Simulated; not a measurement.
# Pb2Ti2O8, PBE with spin-orbit coupling: a self-consistent calculation at fixed positions

Program: an electronic-structure code (development build), plane waves with its own PAW datasets. The cell is a known structure type with other elements put in, at an estimated volume. It was generated, and needn't be a real material.

## Input

Lengths are in Å, energies in eV and positions fractional. Keys for the starting density, mixing and convergence are left out.

```yaml
crystal:
  lattice:
    - [0.0, 5.436954, 0.0]
    - [5.436954, 0.0, 0.0]
    - [2.718477, 2.718477, -6.056791]
  atoms:
    - { symbol: Pb, position: [0.625, 0.875, 0.25] }
    - { symbol: Pb, position: [0.375, 0.125, 0.75] }
    - { symbol: Ti, position: [0.875, 0.625, 0.75] }
    - { symbol: Ti, position: [0.125, 0.375, 0.25] }
    - { symbol: O, position: [0.6581, 0.3095, 0.9118] }
    - { symbol: O, position: [0.8095, 0.4301, 0.4118] }
    - { symbol: O, position: [0.9301, 0.7787, 0.9118] }
    - { symbol: O, position: [0.2787, 0.1581, 0.4118] }
    - { symbol: O, position: [0.3419, 0.6905, 0.0882] }
    - { symbol: O, position: [0.1905, 0.5699, 0.5882] }
    - { symbol: O, position: [0.0699, 0.2213, 0.0882] }
    - { symbol: O, position: [0.7213, 0.8419, 0.5882] }
kpoints:
  mp_grid: { grid: [4, 4, 3], shift: [0.0, 0.0, 0.0] }
magnetization:
  noncollinear: true
  spin_orbit: true
scf:
  occupations: { method: cold, width: 0.0247 }
hamiltonian:
  pseudopotentials: { kind: paw_fr }
  xc: pbe
basis:
  ecutwfc: 420
```

## Result

- Free energy: -33427.0158 eV per cell, -2785.5847 eV per atom (its zero depends on the PAW datasets)
- Energy extrapolated to zero smearing: -33427.0155 eV per cell
- Valence electrons: 100
- k-points at the start of the run: 26
- Spin: spinor wavefunctions, with every site's spin moment under 0.01 μB

Electrons near each atom are the smooth valence density's integral over a sphere (radii in Å: Pb 1.40, Ti 1.40, O 0.95). The spheres may overlap, only waves up to 11 Å⁻¹ are summed, and the values aren't ionic charges.

| Atom | Electrons |
|---|---|
| Pb 1 | 11.63 |
| Pb 2 | 11.63 |
| Ti 3 | 13.00 |
| Ti 4 | 13.00 |
| O 5 | 5.58 |
| O 6 | 5.59 |
| O 7 | 5.58 |
| O 8 | 5.58 |
| O 9 | 5.58 |
| O 10 | 5.59 |
| O 11 | 5.58 |
| O 12 | 5.58 |

Long-wave Fourier components of the smooth valence density, as its integral over the cell times exp(-iG·r), in electrons:

| h k l | d, Å | Re | Im |
|---|---|---|---|
| 0 1 0 | 4.960 | -4.50 | 0.00 |
| 0 1 1 | 4.960 | -4.50 | 0.00 |
| 1 0 0 | 4.960 | 4.50 | 0.00 |
| 1 0 1 | 4.960 | -4.50 | 0.00 |
| 1 1 0 | 3.246 | -32.4 | 0.00 |
| 1 1 2 | 3.246 | 32.4 | 0.00 |
| 1 -1 1 | 3.246 | 32.4 | 0.00 |
| 1 -1 -1 | 3.246 | -32.4 | 0.00 |
| 0 1 2 | 3.242 | 7.43 | 0.00 |
| 0 1 -1 | 3.242 | 7.43 | 0.00 |
| 1 0 2 | 3.242 | -7.43 | 0.00 |
| 1 0 -1 | 3.242 | 7.43 | 0.00 |
| 0 0 2 | 3.028 | -13.5 | 0.00 |
| 0 2 1 | 2.719 | 8.18 | 0.00 |

A later search on this cell and these settings reached a state 4.5 meV per atom lower, so the state above isn't the ground state.
